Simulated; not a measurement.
# BiAgRb2Cl6, r2SCAN: a self-consistent calculation at fixed positions

Program: an electronic-structure code (development build), plane waves with its own PAW datasets. The cell is a known structure type with other elements put in, at an estimated volume. It was generated, and needn't be a real material.

## Input

Lengths are in Å, energies in eV and positions fractional. Keys for the starting density, mixing and convergence are left out.

```yaml
crystal:
  lattice:
    - [0.0, 5.286294, 5.286294]
    - [5.286294, 0.0, 5.286294]
    - [5.286294, 5.286294, 0.0]
  atoms:
    - { symbol: Bi, position: [0.0, 0.0, 0.0] }
    - { symbol: Ag, position: [0.5, 0.5, 0.5] }
    - { symbol: Rb, position: [0.75, 0.75, 0.75] }
    - { symbol: Rb, position: [0.25, 0.25, 0.25] }
    - { symbol: Cl, position: [0.7522, 0.7522, 0.2478] }
    - { symbol: Cl, position: [0.2478, 0.2478, 0.7522] }
    - { symbol: Cl, position: [0.2478, 0.7522, 0.7522] }
    - { symbol: Cl, position: [0.7522, 0.2478, 0.2478] }
    - { symbol: Cl, position: [0.7522, 0.2478, 0.7522] }
    - { symbol: Cl, position: [0.2478, 0.7522, 0.2478] }
kpoints:
  mp_grid: { grid: [3, 3, 3], shift: [0.0, 0.0, 0.0] }
magnetization:
  spin_polarized: false
scf:
  occupations: { method: fermi_dirac, width: 0.0301 }
  lower_state_search: "off"
hamiltonian:
  pseudopotentials: { kind: paw }
  xc: r2scan
basis:
  ecutwfc: 500
```

## Result

- Free energy: -33087.2697 eV per cell, -3308.7270 eV per atom (its zero depends on the PAW datasets)
- Energy extrapolated to zero smearing: -33087.2697 eV per cell
- Valence electrons: 94
- k-points at the start of the run: 4
- Spin: not polarised

Electrons near each atom are the smooth valence density's integral over a sphere (radii in Å: Bi 1.40, Ag 1.40, Rb 1.40, Cl 1.28). The spheres may overlap, only waves up to 11 Å⁻¹ are summed, and the values aren't ionic charges.

| Atom | Electrons |
|---|---|
| Bi 1 | 12.68 |
| Ag 2 | 17.93 |
| Rb 3 | 7.42 |
| Rb 4 | 7.42 |
| Cl 5 | 6.25 |
| Cl 6 | 6.25 |
| Cl 7 | 6.25 |
| Cl 8 | 6.25 |
| Cl 9 | 6.25 |
| Cl 10 | 6.25 |

Long-wave Fourier components of the smooth valence density, as its integral over the cell times exp(-iG·r), in electrons:

| h k l | d, Å | Re | Im |
|---|---|---|---|
| 0 0 1 | 6.104 | -4.17 | 0.00 |
| 0 1 0 | 6.104 | -4.17 | 0.00 |
| 1 0 0 | 6.104 | -4.17 | 0.00 |
| 1 1 1 | 6.104 | -4.17 | 0.00 |
| 0 1 1 | 5.286 | 26.1 | 0.00 |
| 1 0 1 | 5.286 | 26.1 | 0.00 |
| 1 1 0 | 5.286 | 26.1 | 0.00 |
| 0 1 -1 | 3.738 | 25.2 | 0.00 |
| 1 0 -1 | 3.738 | 25.2 | 0.00 |
| 1 1 2 | 3.738 | 25.2 | 0.00 |
| 1 2 1 | 3.738 | 25.2 | 0.00 |
| 1 -1 0 | 3.738 | 25.2 | 0.00 |
| 2 1 1 | 3.738 | 25.2 | 0.00 |
| 0 1 2 | 3.188 | -5.01 | 0.00 |

This state isn't known to be the ground state.
